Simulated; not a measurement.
# Os6F8, r2SCAN: a self-consistent calculation at fixed positions

Program: an electronic-structure code (development build), plane waves with its own PAW datasets. The cell is a known structure type with other elements put in, then strained and with its atoms displaced. It was generated, and needn't be a real material.

## Input

Lengths are in Å, energies in eV and positions fractional. Keys for the starting density, mixing and convergence are left out.

```yaml
crystal:
  lattice:
    - [0.006174, 5.961089, -0.014051]
    - [5.961225, 0.006174, -0.006664]
    - [2.989167, 2.995159, -4.908089]
  atoms:
    - { symbol: Os, position: [0.003189, 0.007717, 0.998641] }
    - { symbol: Os, position: [0.762604, 0.237836, 0.498629] }
    - { symbol: Os, position: [0.870743, 0.616206, 0.747581] }
    - { symbol: Os, position: [0.375541, 0.617394, 0.26008] }
    - { symbol: Os, position: [0.37324, 0.633484, 0.752983] }
    - { symbol: Os, position: [0.369941, 0.129455, 0.243686] }
    - { symbol: F, position: [0.620857, 0.392933, 0.222957] }
    - { symbol: F, position: [0.139199, 0.416529, 0.727389] }
    - { symbol: F, position: [0.163471, 0.381196, 0.230341] }
    - { symbol: F, position: [0.121975, 0.857637, 0.726908] }
    - { symbol: F, position: [0.146012, 0.868436, 0.264418] }
    - { symbol: F, position: [0.613885, 0.389985, 0.764492] }
    - { symbol: F, position: [0.602735, 0.860553, 0.27682] }
    - { symbol: F, position: [0.616003, 0.841217, 0.760602] }
kpoints:
  mp_grid: { grid: [4, 4, 4], shift: [0.0, 0.0, 0.5] }
magnetization:
  spin_polarized: false
scf:
  occupations: { method: fermi_dirac }
  lower_state_search: "off"
hamiltonian:
  pseudopotentials: { kind: paw }
  xc: r2scan
basis:
  ecutwfc: 500
```

## Result

- Free energy: -74824.7583 eV per cell, -5344.6256 eV per atom (its zero depends on the PAW datasets)
- Energy extrapolated to zero smearing: -74824.5397 eV per cell
- Valence electrons: 152
- k-points at the start of the run: 32
- Spin: not polarised

Electrons near each atom are the smooth valence density's integral over a sphere (radii in Å: Os 1.40, F 0.96). The spheres may overlap, only waves up to 11 Å⁻¹ are summed, and the values aren't ionic charges.

| Atom | Electrons |
|---|---|
| Os 1 | 14.60 |
| Os 2 | 14.64 |
| Os 3 | 15.14 |
| Os 4 | 15.02 |
| Os 5 | 15.11 |
| Os 6 | 15.05 |
| F 7 | 6.83 |
| F 8 | 6.86 |
| F 9 | 6.88 |
| F 10 | 6.84 |
| F 11 | 6.86 |
| F 12 | 6.85 |
| F 13 | 6.81 |
| F 14 | 6.89 |

Long-wave Fourier components of the smooth valence density, as its integral over the cell times exp(-iG·r), in electrons:

| h k l | d, Å | Re | Im |
|---|---|---|---|
| 1 0 1 | 5.103 | -9.99 | 7.98 |
| 0 1 1 | 5.097 | -10.3 | -10.4 |
| 0 1 0 | 5.087 | -9.16 | 8.23 |
| 1 0 0 | 5.082 | -7.53 | -8.80 |
| 0 0 1 | 4.898 | -0.83 | 0.13 |
| 1 1 1 | 4.220 | 0.14 | -0.74 |
| 1 -1 0 | 4.211 | 1.40 | 2.11 |
| 1 1 2 | 3.204 | 20.0 | 1.71 |
| 1 -1 1 | 3.196 | 19.9 | -4.81 |
| 1 -1 -1 | 3.190 | 19.7 | -0.56 |
| 1 1 0 | 3.189 | 20.1 | -1.20 |
| 0 2 1 | 2.981 | 18.9 | 0.19 |
| 2 0 1 | 2.981 | 18.5 | 1.24 |
| 1 0 2 | 2.869 | 21.2 | 19.2 |

This state isn't known to be the ground state.
